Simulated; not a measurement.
# Ga3Nb, r2SCAN: a self-consistent calculation at fixed positions

Program: an electronic-structure code (development build), plane waves with its own PAW datasets. The cell is a known structure type with other elements put in, at an estimated volume. It was generated, and needn't be a real material.

## Input

Lengths are in Å, energies in eV and positions fractional. Keys for the starting density, mixing and convergence are left out.

```yaml
crystal:
  lattice:
    - [4.101883, 0.0, 0.0]
    - [0.0, 4.101883, 0.0]
    - [0.0, 0.0, 4.101883]
  atoms:
    - { symbol: Ga, position: [0.0, 0.5, 0.5] }
    - { symbol: Ga, position: [0.5, 0.0, 0.5] }
    - { symbol: Ga, position: [0.5, 0.5, 0.0] }
    - { symbol: Nb, position: [0.0, 0.0, 0.0] }
kpoints:
  mp_grid: { grid: [5, 5, 5], shift: [0.0, 0.0, 0.0] }
magnetization:
  spin_polarized: false
scf:
  occupations: { method: fermi_dirac }
  lower_state_search: "off"
hamiltonian:
  pseudopotentials: { kind: paw }
  xc: r2scan
basis:
  ecutwfc: 500
```

## Result

- Free energy: -15934.8428 eV per cell, -3983.7107 eV per atom (its zero depends on the PAW datasets)
- Energy extrapolated to zero smearing: -15934.7971 eV per cell
- Valence electrons: 52
- k-points at the start of the run: 10
- Spin: not polarised

Electrons near each atom are the smooth valence density's integral over a sphere (radii in Å: Ga 1.40, Nb 1.40). The spheres may overlap, only waves up to 11 Å⁻¹ are summed, and the values aren't ionic charges.

| Atom | Electrons |
|---|---|
| Ga 1 | 12.06 |
| Ga 2 | 12.06 |
| Ga 3 | 12.06 |
| Nb 4 | 11.18 |

Long-wave Fourier components of the smooth valence density, as the integral over the cell of the density times exp(-iG·r), in electrons:

| h k l | d, Å | Re | Im |
|---|---|---|---|
| 0 0 1 | 4.102 | -1.55 | 0.00 |
| 0 1 0 | 4.102 | -1.55 | 0.00 |
| 1 0 0 | 4.102 | -1.55 | 0.00 |
| 0 1 1 | 2.901 | -2.48 | 0.00 |
| 0 1 -1 | 2.901 | -2.48 | 0.00 |
| 1 0 1 | 2.901 | -2.48 | 0.00 |
| 1 0 -1 | 2.901 | -2.48 | 0.00 |
| 1 1 0 | 2.901 | -2.48 | 0.00 |
| 1 -1 0 | 2.901 | -2.48 | 0.00 |
| 1 1 1 | 2.368 | 28.4 | 0.00 |
| 1 1 -1 | 2.368 | 28.4 | 0.00 |
| 1 -1 1 | 2.368 | 28.4 | 0.00 |
| 1 -1 -1 | 2.368 | 28.4 | 0.00 |
| 0 0 2 | 2.051 | 25.0 | 0.00 |

This state isn't known to be the ground state.
